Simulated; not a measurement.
# Bi2I4ClGd, PBE: a self-consistent calculation at fixed positions

Program: an electronic-structure code (development build), plane waves with its own PAW datasets. The cell is a known structure type with other elements put in, then strained and with its atoms displaced. It was generated, and needn't be a real material.

## Input

Lengths are in Å, energies in eV and positions fractional. Keys for the starting density, mixing and convergence are left out.

```yaml
crystal:
  lattice:
    - [4.899367, -0.015968, -0.011315]
    - [-0.015968, 4.864327, 0.00102]
    - [-0.026047, 0.002347, 11.246282]
  atoms:
    - { symbol: Bi, position: [0.534734, 0.507724, 0.732779] }
    - { symbol: Bi, position: [0.503224, 0.50211, 0.269245] }
    - { symbol: I, position: [0.442257, 0.056033, 0.823756] }
    - { symbol: I, position: [0.016751, 0.544445, 0.840745] }
    - { symbol: I, position: [0.503033, 0.98581, 0.148323] }
    - { symbol: I, position: [0.994562, 0.486998, 0.156698] }
    - { symbol: Cl, position: [0.000488, 0.014561, 0.497518] }
    - { symbol: Gd, position: [0.994166, 0.011711, 0.003047] }
kpoints:
  mp_grid: { grid: [4, 4, 2], shift: [0.0, 0.0, 0.0] }
magnetization:
  spin_polarized: false
scf:
  occupations: { method: fermi_dirac }
  lower_state_search: "off"
hamiltonian:
  pseudopotentials: { kind: paw }
  xc: pbe
basis:
  ecutwfc: 420
```

## Result

- Free energy: -65245.8896 eV per cell, -8155.7362 eV per atom (its zero depends on the PAW datasets)
- Energy extrapolated to zero smearing: -65245.4481 eV per cell
- Valence electrons: 123
- k-points at the start of the run: 20
- Spin: not polarised

Electrons near each atom are the smooth valence density's integral over a sphere (radii in Å: Bi 1.40, I 1.40, Cl 1.28, Gd 1.40). The spheres may overlap, only waves up to 11 Å⁻¹ are summed, and the values aren't ionic charges.

| Atom | Electrons |
|---|---|
| Bi 1 | 13.12 |
| Bi 2 | 12.97 |
| I 3 | 15.41 |
| I 4 | 15.35 |
| I 5 | 15.32 |
| I 6 | 15.33 |
| Cl 7 | 6.10 |
| Gd 8 | 16.11 |

Long-wave Fourier components of the smooth valence density, as its integral over the cell times exp(-iG·r), in electrons:

| h k l | d, Å | Re | Im |
|---|---|---|---|
| 0 0 1 | 11.246 | 41.7 | 1.21 |
| 0 0 2 | 5.623 | -26.5 | -2.56 |
| 1 0 0 | 4.899 | -1.80 | -2.35 |
| 0 1 0 | 4.864 | -3.24 | -1.68 |
| 1 0 -1 | 4.499 | 7.97 | -1.71 |
| 1 0 1 | 4.484 | 15.5 | -2.71 |
| 0 1 1 | 4.465 | 10.6 | -0.12 |
| 0 1 -1 | 4.464 | 9.39 | -1.00 |
| 0 0 3 | 3.749 | -32.4 | -7.85 |
| 1 0 -2 | 3.702 | 30.4 | -0.62 |
| 1 0 2 | 3.685 | 41.2 | 2.67 |
| 0 1 2 | 3.679 | 34.9 | -3.15 |
| 0 1 -2 | 3.678 | 34.1 | 1.67 |
| 1 -1 0 | 3.463 | -8.14 | -7.54 |

This state isn't known to be the ground state.
